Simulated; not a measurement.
# HF2Ce, a composed functional: a self-consistent calculation at fixed positions

Program: an electronic-structure code (development build), plane waves with its own PAW datasets. The cell is a known structure type with other elements put in, then strained and with its atoms displaced. It was generated, and needn't be a real material.

## Input

Lengths are in Å, energies in eV and positions fractional. Keys for the starting density, mixing and convergence are left out.

```yaml
crystal:
  lattice:
    - [1.831007, 3.200828, -0.021868]
    - [-1.822631, 3.195992, -0.024679]
    - [0.000917, -2.167725, 4.824352]
  atoms:
    - { symbol: H, position: [0.525644, 0.527564, 0.472051] }
    - { symbol: F, position: [0.407963, 0.441463, 0.22732] }
    - { symbol: F, position: [0.535594, 0.612193, 0.783077] }
    - { symbol: Ce, position: [0.023743, 0.005412, 0.007418] }
kpoints:
  mp_grid: { grid: [6, 6, 4], shift: [0.0, 0.0, 0.0] }
magnetization:
  spin_polarized: false
scf:
  occupations: { method: cold, width: 0.0734 }
  lower_state_search: "off"
hamiltonian:
  pseudopotentials: { kind: paw }
  xc:
    exchange: { pbe: { weight: 1.0, kappa: 0.785, mu: 0.1491 } }
    correlation: pbe
basis:
  ecutwfc: 420
```

## Result

- Free energy: -8119.8480 eV per cell, -2029.9620 eV per atom (its zero depends on the PAW datasets)
- Energy extrapolated to zero smearing: -8119.8473 eV per cell
- Valence electrons: 27
- k-points at the start of the run: 76
- Spin: not polarised

Electrons near each atom are the smooth valence density's integral over a sphere (radii in Å: H 0.66, F 0.96, Ce 1.40). The spheres may overlap, only waves up to 11 Å⁻¹ are summed, and the values aren't ionic charges.

| Atom | Electrons |
|---|---|
| H 1 | 0.60 |
| F 2 | 6.80 |
| F 3 | 6.75 |
| Ce 4 | 9.55 |

Long-wave Fourier components of the smooth valence density, as its integral over the cell times exp(-iG·r), in electrons:

| h k l | d, Å | Re | Im |
|---|---|---|---|
| 0 0 1 | 4.808 | 9.39 | -0.53 |
| 1 1 -1 | 3.132 | -3.08 | -0.77 |
| 1 0 0 | 3.098 | -5.56 | -2.37 |
| 0 1 0 | 3.090 | -4.89 | 1.53 |
| 1 0 -1 | 2.913 | 7.07 | -0.09 |
| 0 1 -1 | 2.910 | 8.49 | -0.58 |
| 1 1 0 | 2.908 | 10.9 | -0.92 |
| 1 1 -2 | 2.410 | -4.52 | -1.07 |
| 0 0 2 | 2.404 | -5.49 | 0.41 |
| 1 0 1 | 2.377 | -1.75 | -1.31 |
| 0 1 1 | 2.370 | -2.68 | 0.94 |
| 0 1 -2 | 2.143 | 10.2 | -0.56 |
| 1 0 -2 | 2.142 | 10.1 | 2.10 |
| 1 1 1 | 2.127 | 9.32 | -0.63 |

This state isn't known to be the ground state.
